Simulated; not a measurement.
# Sc3NC4, PBE: a self-consistent calculation at fixed positions

Program: an electronic-structure code (development build), plane waves with its own PAW datasets. The cell is a known structure type with other elements put in, then strained and with its atoms displaced. It was generated, and needn't be a real material.

## Input

Lengths are in Å, energies in eV and positions fractional. Keys for the starting density, mixing and convergence are left out.

```yaml
crystal:
  lattice:
    - [-0.018148, 4.308433, -0.017186]
    - [3.151865, -0.013385, -0.044063]
    - [1.649268, 2.17123, -6.020272]
  atoms:
    - { symbol: Sc, position: [0.496567, 0.03073, 0.003481] }
    - { symbol: Sc, position: [0.185921, 0.207212, 0.609949] }
    - { symbol: Sc, position: [0.822221, 0.806552, 0.372177] }
    - { symbol: "N", position: [0.004239, 0.495702, 0.997676] }
    - { symbol: C, position: [0.544582, 0.384564, 0.260848] }
    - { symbol: C, position: [0.226244, 0.38454, 0.247275] }
    - { symbol: C, position: [0.483657, 0.625174, 0.727921] }
    - { symbol: C, position: [0.767764, 0.603522, 0.761989] }
kpoints:
  mp_grid: { grid: [5, 6, 3], shift: [0.0, 0.5, 0.5] }
magnetization:
  spin_polarized: false
scf:
  occupations: { method: fermi_dirac }
  lower_state_search: "off"
hamiltonian:
  pseudopotentials: { kind: paw }
  xc: pbe
basis:
  ecutwfc: 420
```

## Result

- Free energy: -7792.8247 eV per cell, -974.1031 eV per atom (its zero depends on the PAW datasets)
- Energy extrapolated to zero smearing: -7792.7735 eV per cell
- Valence electrons: 54
- k-points at the start of the run: 45
- Spin: not polarised

Electrons near each atom are the smooth valence density's integral over a sphere (radii in Å: Sc 1.40, N 1.02, C 1.06). The spheres may overlap, only waves up to 11 Å⁻¹ are summed, and the values aren't ionic charges.

| Atom | Electrons |
|---|---|
| Sc 1 | 10.19 |
| Sc 2 | 10.04 |
| Sc 3 | 10.13 |
| N 4 | 4.45 |
| C 5 | 4.22 |
| C 6 | 4.25 |
| C 7 | 4.34 |
| C 8 | 4.39 |

Long-wave Fourier components of the smooth valence density, as its integral over the cell times exp(-iG·r), in electrons:

| h k l | d, Å | Re | Im |
|---|---|---|---|
| 0 0 1 | 5.988 | -0.26 | -0.97 |
| 1 0 1 | 4.064 | -3.07 | 0.07 |
| 1 0 0 | 4.043 | -2.39 | 0.09 |
| 0 1 1 | 3.068 | 2.35 | -1.55 |
| 0 1 0 | 3.026 | -0.23 | -1.54 |
| 0 0 2 | 2.994 | 1.17 | -0.08 |
| 1 0 2 | 2.940 | -10.8 | -0.83 |
| 1 0 -1 | 2.916 | -10.2 | 0.81 |
| 1 -1 0 | 2.554 | 7.10 | -1.03 |
| 1 1 1 | 2.533 | 6.98 | 0.82 |
| 0 1 2 | 2.507 | -1.30 | -2.07 |
| 0 1 -1 | 2.441 | -1.53 | -0.03 |
| 1 -1 -1 | 2.364 | -14.4 | -1.05 |
| 1 1 2 | 2.356 | -15.3 | 0.90 |

This state isn't known to be the ground state.
